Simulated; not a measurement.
# Nb6Ga2, PBE: a self-consistent calculation at fixed positions

Program: an electronic-structure code (development build), plane waves with its own PAW datasets. The cell matches entry 1522559 of the Crystallography Open Database, at 0.995 times its volume per atom.

## Input

Lengths are in Å, energies in eV and positions fractional. Keys for the starting density, mixing and convergence are left out.

```yaml
crystal:
  lattice:
    - [5.155816, 0.0, 0.0]
    - [0.0, 5.155816, 0.0]
    - [0.0, 0.0, 5.155816]
  atoms:
    - { symbol: Nb, position: [0.25, 0.0, 0.5] }
    - { symbol: Nb, position: [0.5, 0.75, 0.0] }
    - { symbol: Nb, position: [0.75, 0.0, 0.5] }
    - { symbol: Nb, position: [0.5, 0.25, 0.0] }
    - { symbol: Nb, position: [0.0, 0.5, 0.75] }
    - { symbol: Nb, position: [0.0, 0.5, 0.25] }
    - { symbol: Ga, position: [0.0, 0.0, 0.0] }
    - { symbol: Ga, position: [0.5, 0.5, 0.5] }
kpoints:
  mp_grid: { grid: [4, 4, 4], shift: [0.5, 0.5, 0.5] }
magnetization:
  spin_polarized: false
scf:
  occupations: { method: fermi_dirac }
  lower_state_search: "off"
hamiltonian:
  pseudopotentials: { kind: paw }
  xc: pbe
basis:
  ecutwfc: 420
```

## Result

- Free energy: -34881.3999 eV per cell, -4360.1750 eV per atom (its zero depends on the PAW datasets)
- Energy extrapolated to zero smearing: -34881.2152 eV per cell
- Valence electrons: 104
- k-points at the start of the run: 4
- Spin: not polarised

Electrons near each atom are the smooth valence density's integral over a sphere (radii in Å: Nb 1.40, Ga 1.40). The spheres may overlap, only waves up to 11 Å⁻¹ are summed, and the values aren't ionic charges.

| Atom | Electrons |
|---|---|
| Nb 1 | 11.51 |
| Nb 2 | 11.51 |
| Nb 3 | 11.51 |
| Nb 4 | 11.51 |
| Nb 5 | 11.51 |
| Nb 6 | 11.51 |
| Ga 7 | 12.33 |
| Ga 8 | 12.33 |

Long-wave Fourier components of the smooth valence density, as its integral over the cell times exp(-iG·r), in electrons:

| h k l | d, Å | Re | Im |
|---|---|---|---|
| 0 1 1 | 3.646 | 3.57 | 0.00 |
| 0 1 -1 | 3.646 | 3.57 | 0.00 |
| 1 0 1 | 3.646 | 3.57 | 0.00 |
| 1 0 -1 | 3.646 | 3.57 | 0.00 |
| 1 1 0 | 3.646 | 3.57 | 0.00 |
| 1 -1 0 | 3.646 | 3.57 | 0.00 |
| 0 0 2 | 2.578 | 28.0 | 0.00 |
| 0 2 0 | 2.578 | 28.0 | 0.00 |
| 2 0 0 | 2.578 | 28.0 | 0.00 |
| 0 1 2 | 2.306 | 18.9 | 0.00 |
| 0 1 -2 | 2.306 | 18.9 | 0.00 |
| 0 2 1 | 2.306 | -18.9 | 0.00 |
| 0 2 -1 | 2.306 | -18.9 | 0.00 |
| 1 0 2 | 2.306 | -18.9 | 0.00 |

This state isn't known to be the ground state.
